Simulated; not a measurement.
# IrCs2F6, PBE: a self-consistent calculation at fixed positions

Program: an electronic-structure code (development build), plane waves with its own PAW datasets. The cell is strained, with displaced atoms. It was generated, and needn't be a real material.

## Input

Lengths are in Å, energies in eV and positions fractional. Keys for the starting density, mixing and convergence are left out.

```yaml
crystal:
  lattice:
    - [6.4997, 0.05186, -0.000687]
    - [-3.204938, 5.535449, 0.013193]
    - [-0.000551, 0.011905, 5.097573]
  atoms:
    - { symbol: Ir, position: [0.995698, 0.006518, 0.490548] }
    - { symbol: Cs, position: [0.670651, 0.328937, 0.198593] }
    - { symbol: Cs, position: [0.333015, 0.664666, 0.795469] }
    - { symbol: F, position: [0.147821, 0.299712, 0.267087] }
    - { symbol: F, position: [0.697492, 0.848271, 0.284656] }
    - { symbol: F, position: [0.147592, 0.851325, 0.272135] }
    - { symbol: F, position: [0.300448, 0.15358, 0.710915] }
    - { symbol: F, position: [0.843829, 0.700841, 0.710034] }
    - { symbol: F, position: [0.859479, 0.147413, 0.714098] }
kpoints:
  mp_grid: { grid: [3, 3, 4], shift: [0.5, 0.5, 0.0] }
magnetization:
  spin_polarized: false
scf:
  occupations: { method: fermi_dirac }
  lower_state_search: "off"
hamiltonian:
  pseudopotentials: { kind: paw }
  xc: pbe
basis:
  ecutwfc: 420
```

## Result

- Free energy: -28130.1494 eV per cell, -3125.5722 eV per atom (its zero depends on the PAW datasets)
- Energy extrapolated to zero smearing: -28130.0178 eV per cell
- Valence electrons: 77
- k-points at the start of the run: 19
- Spin: not polarised

Electrons near each atom are the smooth valence density's integral over a sphere (radii in Å: Ir 1.40, Cs 1.40, F 0.96). The spheres may overlap, only waves up to 11 Å⁻¹ are summed, and the values aren't ionic charges.

| Atom | Electrons |
|---|---|
| Ir 1 | 16.11 |
| Cs 2 | 6.68 |
| Cs 3 | 6.68 |
| F 4 | 6.68 |
| F 5 | 6.68 |
| F 6 | 6.66 |
| F 7 | 6.65 |
| F 8 | 6.66 |
| F 9 | 6.70 |

Long-wave Fourier components of the smooth valence density, as its integral over the cell times exp(-iG·r), in electrons:

| h k l | d, Å | Re | Im |
|---|---|---|---|
| 1 0 0 | 5.651 | 19.5 | 0.41 |
| 1 -1 0 | 5.572 | 19.9 | 1.51 |
| 0 1 0 | 5.561 | 19.3 | -0.67 |
| 0 0 1 | 5.098 | -17.6 | -1.05 |
| 1 0 1 | 3.789 | -15.0 | -2.03 |
| 1 0 -1 | 3.781 | -13.9 | -0.18 |
| 0 1 1 | 3.766 | -14.4 | -0.85 |
| 1 -1 -1 | 3.766 | -15.7 | -0.76 |
| 1 -1 1 | 3.756 | -14.7 | -0.49 |
| 0 1 -1 | 3.749 | -15.6 | 0.94 |
| 2 -1 0 | 3.249 | 7.32 | 1.60 |
| 1 1 0 | 3.243 | 6.89 | -0.57 |
| 1 -2 0 | 3.198 | 7.04 | 0.97 |
| 2 0 0 | 2.825 | -8.09 | 0.38 |

This state isn't known to be the ground state.
